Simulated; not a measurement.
# Te8Nb4Ni4, a composed functional: a self-consistent calculation at fixed positions

Program: an electronic-structure code (development build), plane waves with its own PAW datasets. The cell is a known structure type with other elements put in, then strained and with its atoms displaced. It was generated, and needn't be a real material.

## Input

Lengths are in Å, energies in eV and positions fractional. Keys for the starting density, mixing and convergence are left out.

```yaml
crystal:
  lattice:
    - [8.150663, -0.056024, -0.134262]
    - [-0.043231, 6.248496, -0.010478]
    - [-3.733891, 0.013288, 7.109802]
  atoms:
    - { symbol: Te, position: [0.189217, 0.748087, 0.073616] }
    - { symbol: Te, position: [0.818735, 0.250027, 0.418698] }
    - { symbol: Te, position: [0.809566, 0.246975, 0.896216] }
    - { symbol: Te, position: [0.177119, 0.755122, 0.585733] }
    - { symbol: Te, position: [0.708049, 0.745328, 0.622858] }
    - { symbol: Te, position: [0.294582, 0.232106, 0.872315] }
    - { symbol: Te, position: [0.30492, 0.244117, 0.371202] }
    - { symbol: Te, position: [0.723737, 0.764683, 0.126096] }
    - { symbol: Nb, position: [0.500016, 0.481028, 0.208727] }
    - { symbol: Nb, position: [0.520873, 0.9871, 0.305689] }
    - { symbol: Nb, position: [0.508777, 0.506472, 0.791274] }
    - { symbol: Nb, position: [0.496435, 0.992783, 0.702763] }
    - { symbol: Ni, position: [0.377029, 0.678338, 0.422992] }
    - { symbol: Ni, position: [0.594077, 0.141663, 0.049132] }
    - { symbol: Ni, position: [0.627835, 0.358021, 0.574459] }
    - { symbol: Ni, position: [0.38038, 0.859411, 0.928631] }
kpoints:
  mp_grid: { grid: [3, 3, 3], shift: [0.5, 0.0, 0.0] }
magnetization:
  spin_polarized: false
scf:
  occupations: { method: gaussian, width: 0.1161 }
  lower_state_search: "off"
hamiltonian:
  pseudopotentials: { kind: paw }
  xc: { exchange: rpw86, correlation: lyp }
basis:
  ecutwfc: 420
```

## Result

- Free energy: -98051.6019 eV per cell, -6128.2251 eV per atom (its zero depends on the PAW datasets)
- Energy extrapolated to zero smearing: -98051.5640 eV per cell
- Valence electrons: 252
- k-points at the start of the run: 14
- Spin: not polarised

Electrons near each atom are the smooth valence density's integral over a sphere (radii in Å: Te 1.40, Nb 1.40, Ni 1.38). The spheres may overlap, only waves up to 11 Å⁻¹ are summed, and the values aren't ionic charges.

| Atom | Electrons |
|---|---|
| Te 1 | 14.30 |
| Te 2 | 14.29 |
| Te 3 | 14.33 |
| Te 4 | 14.28 |
| Te 5 | 14.43 |
| Te 6 | 14.46 |
| Te 7 | 14.35 |
| Te 8 | 14.28 |
| Nb 9 | 11.42 |
| Nb 10 | 11.55 |
| Nb 11 | 11.42 |
| Nb 12 | 11.55 |
| Ni 13 | 18.05 |
| Ni 14 | 18.29 |
| Ni 15 | 18.25 |
| Ni 16 | 18.26 |

Long-wave Fourier components of the smooth valence density, as its integral over the cell times exp(-iG·r), in electrons:

| h k l | d, Å | Re | Im |
|---|---|---|---|
| 1 0 0 | 7.153 | -87.9 | 0.98 |
| 0 0 1 | 7.047 | -0.81 | 4.50 |
| 1 0 -1 | 6.958 | 0.53 | -3.80 |
| 0 1 0 | 6.248 | 6.89 | 2.53 |
| 1 -1 0 | 4.738 | -36.2 | -6.08 |
| 0 1 -1 | 4.684 | 21.3 | -1.93 |
| 1 1 0 | 4.674 | 27.7 | -2.27 |
| 1 -1 -1 | 4.672 | -25.3 | 0.51 |
| 0 1 1 | 4.667 | 26.6 | -1.54 |
| 1 1 -1 | 4.626 | -31.4 | 2.71 |
| 1 0 1 | 4.127 | -4.47 | -3.65 |
| 2 0 -1 | 4.074 | -1.68 | 3.37 |
| 1 0 -2 | 4.015 | -28.6 | 2.23 |
| 2 0 0 | 3.577 | -27.7 | 1.61 |

This state isn't known to be the ground state.
